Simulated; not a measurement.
# Ag4Si4LaAs, a composed functional: a self-consistent calculation at fixed positions

Program: an electronic-structure code (development build), plane waves with its own PAW datasets. The cell is a crystal's, with a point defect. It was generated, and needn't be a real material.

## Input

Lengths are in Å, energies in eV and positions fractional. Keys for the starting density, mixing and convergence are left out.

```yaml
crystal:
  lattice:
    - [0.11232, 8.326801, 0.129926]
    - [4.316596, 0.05616, -0.023265]
    - [2.215196, 2.029314, -5.247619]
  atoms:
    - { symbol: Ag, position: [0.369678, 0.246122, 0.502595] }
    - { symbol: Ag, position: [0.883709, 0.22321, 0.515544] }
    - { symbol: Ag, position: [0.120276, 0.714126, 0.514263] }
    - { symbol: Ag, position: [0.601316, 0.736612, 0.512025] }
    - { symbol: Si, position: [0.197348, 0.420008, 0.229481] }
    - { symbol: Si, position: [0.682514, 0.342849, 0.262962] }
    - { symbol: Si, position: [0.295671, 0.594943, 0.749581] }
    - { symbol: Si, position: [0.822406, 0.586304, 0.7269] }
    - { symbol: La, position: [0.985875, 0.041021, 0.988497] }
    - { symbol: As, position: [0.495724, 0.957718, 0.987225] }
kpoints:
  mp_grid: { grid: [3, 5, 4], shift: [0.0, 0.0, 0.5] }
magnetization:
  spin_polarized: false
scf:
  occupations: { method: fermi_dirac, width: 0.0621 }
  lower_state_search: "off"
hamiltonian:
  pseudopotentials: { kind: paw }
  xc: { exchange: r2scan, correlation: pbe }
basis:
  ecutwfc: 500
```

## Result

- Free energy: -44095.2589 eV per cell, -4409.5259 eV per atom (its zero depends on the PAW datasets)
- Energy extrapolated to zero smearing: -44095.2339 eV per cell
- Valence electrons: 118
- k-points at the start of the run: 30
- Spin: not polarised

Electrons near each atom are the smooth valence density's integral over a sphere (radii in Å: Ag 1.40, Si 1.40, La 1.40, As 1.40). The spheres may overlap, only waves up to 11 Å⁻¹ are summed, and the values aren't ionic charges.

| Atom | Electrons |
|---|---|
| Ag 1 | 18.36 |
| Ag 2 | 18.43 |
| Ag 3 | 18.51 |
| Ag 4 | 18.31 |
| Si 5 | 3.40 |
| Si 6 | 3.34 |
| Si 7 | 3.63 |
| Si 8 | 3.60 |
| La 9 | 8.23 |
| As 10 | 13.56 |

Long-wave Fourier components of the smooth valence density, as its integral over the cell times exp(-iG·r), in electrons:

| h k l | d, Å | Re | Im |
|---|---|---|---|
| 1 0 0 | 7.823 | -4.82 | -2.60 |
| 1 0 1 | 5.286 | -5.52 | 3.30 |
| 0 0 1 | 5.266 | -45.3 | 6.20 |
| 0 1 1 | 4.009 | 13.2 | 2.26 |
| 0 1 0 | 3.977 | 9.11 | 0.81 |
| 2 0 0 | 3.912 | 17.6 | 2.18 |
| 2 0 1 | 3.829 | 6.92 | 2.64 |
| 1 0 -1 | 3.807 | -5.08 | 0.95 |
| 1 1 1 | 3.807 | -4.09 | -4.75 |
| 1 -1 0 | 3.714 | -6.85 | 9.63 |
| 1 1 0 | 3.398 | -5.13 | -2.33 |
| 1 -1 -1 | 3.369 | -4.93 | 1.23 |
| 2 1 1 | 3.036 | -32.6 | -2.25 |
| 2 -1 0 | 2.956 | -32.1 | 1.48 |

This state isn't known to be the ground state.
